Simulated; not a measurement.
# K6Te6, r2SCAN: a self-consistent calculation at fixed positions

Program: an electronic-structure code (development build), plane waves with its own PAW datasets. The cell matches entry 1532223 of the Crystallography Open Database, at 1.009 times its volume per atom.

## Input

Lengths are in Å, energies in eV and positions fractional. Keys for the starting density, mixing and convergence are left out.

```yaml
crystal:
  lattice:
    - [9.69207998, 0.0, 0.0]
    - [-4.84603999, 8.39358778, 0.0]
    - [0.0, 0.0, 6.49712463]
  atoms:
    - { symbol: K, position: [0.6558, 0.0, 0.0] }
    - { symbol: K, position: [0.3442, 0.3442, 0.0] }
    - { symbol: K, position: [0.0, 0.6558, 0.0] }
    - { symbol: Te, position: [0.0, 0.0, 0.2187] }
    - { symbol: Te, position: [0.0, 0.0, 0.7813] }
    - { symbol: Te, position: [0.3333, 0.6667, 0.2802] }
    - { symbol: Te, position: [0.3334, 0.6667, 0.7198] }
    - { symbol: Te, position: [0.6667, 0.3333, 0.2802] }
    - { symbol: Te, position: [0.6667, 0.3334, 0.7198] }
    - { symbol: K, position: [0.3218, 0.0, 0.5] }
    - { symbol: K, position: [0.6782, 0.6782, 0.5] }
    - { symbol: K, position: [0.0, 0.3218, 0.5] }
kpoints:
  mp_grid: { grid: [2, 2, 3], shift: [0.0, 0.0, 0.5] }
magnetization:
  spin_polarized: false
scf:
  occupations: { method: cold, width: 0.0149 }
  lower_state_search: "off"
hamiltonian:
  pseudopotentials: { kind: paw }
  xc: r2scan
basis:
  ecutwfc: 500
```

## Result

- Free energy: -51235.8372 eV per cell, -4269.6531 eV per atom (its zero depends on the PAW datasets)
- Energy extrapolated to zero smearing: -51235.8372 eV per cell
- Valence electrons: 150
- k-points at the start of the run: 6
- Spin: not polarised

Electrons near each atom are the smooth valence density's integral over a sphere (radii in Å: K 1.40, Te 1.40). The spheres may overlap, only waves up to 11 Å⁻¹ are summed, and the values aren't ionic charges.

| Atom | Electrons |
|---|---|
| K 1 | 7.81 |
| K 2 | 7.81 |
| K 3 | 7.81 |
| Te 4 | 14.10 |
| Te 5 | 14.10 |
| Te 6 | 14.09 |
| Te 7 | 14.09 |
| Te 8 | 14.09 |
| Te 9 | 14.09 |
| K 10 | 7.82 |
| K 11 | 7.82 |
| K 12 | 7.82 |

Long-wave Fourier components of the smooth valence density, as its integral over the cell times exp(-iG·r), in electrons:

| h k l | d, Å | Re | Im |
|---|---|---|---|
| 1 0 0 | 8.394 | 0.10 | 0.00 |
| 0 1 0 | 8.394 | 0.10 | 0.00 |
| 1 -1 0 | 8.394 | 0.09 | 0.00 |
| 0 0 1 | 6.497 | -5.18 | 0.00 |
| 0 1 1 | 5.138 | 8.40 | -0.01 |
| 0 1 -1 | 5.138 | 8.40 | 0.01 |
| 1 0 1 | 5.138 | 8.40 | -0.01 |
| 1 0 -1 | 5.138 | 8.40 | 0.01 |
| 1 -1 1 | 5.138 | 8.40 | 0.01 |
| 1 -1 -1 | 5.138 | 8.40 | -0.01 |
| 1 1 0 | 4.846 | 56.3 | -0.02 |
| 2 -1 0 | 4.846 | 56.3 | -0.01 |
| 1 -2 0 | 4.846 | 56.3 | 0.01 |
| 2 0 0 | 4.197 | 0.03 | 0.01 |

This state isn't known to be the ground state.
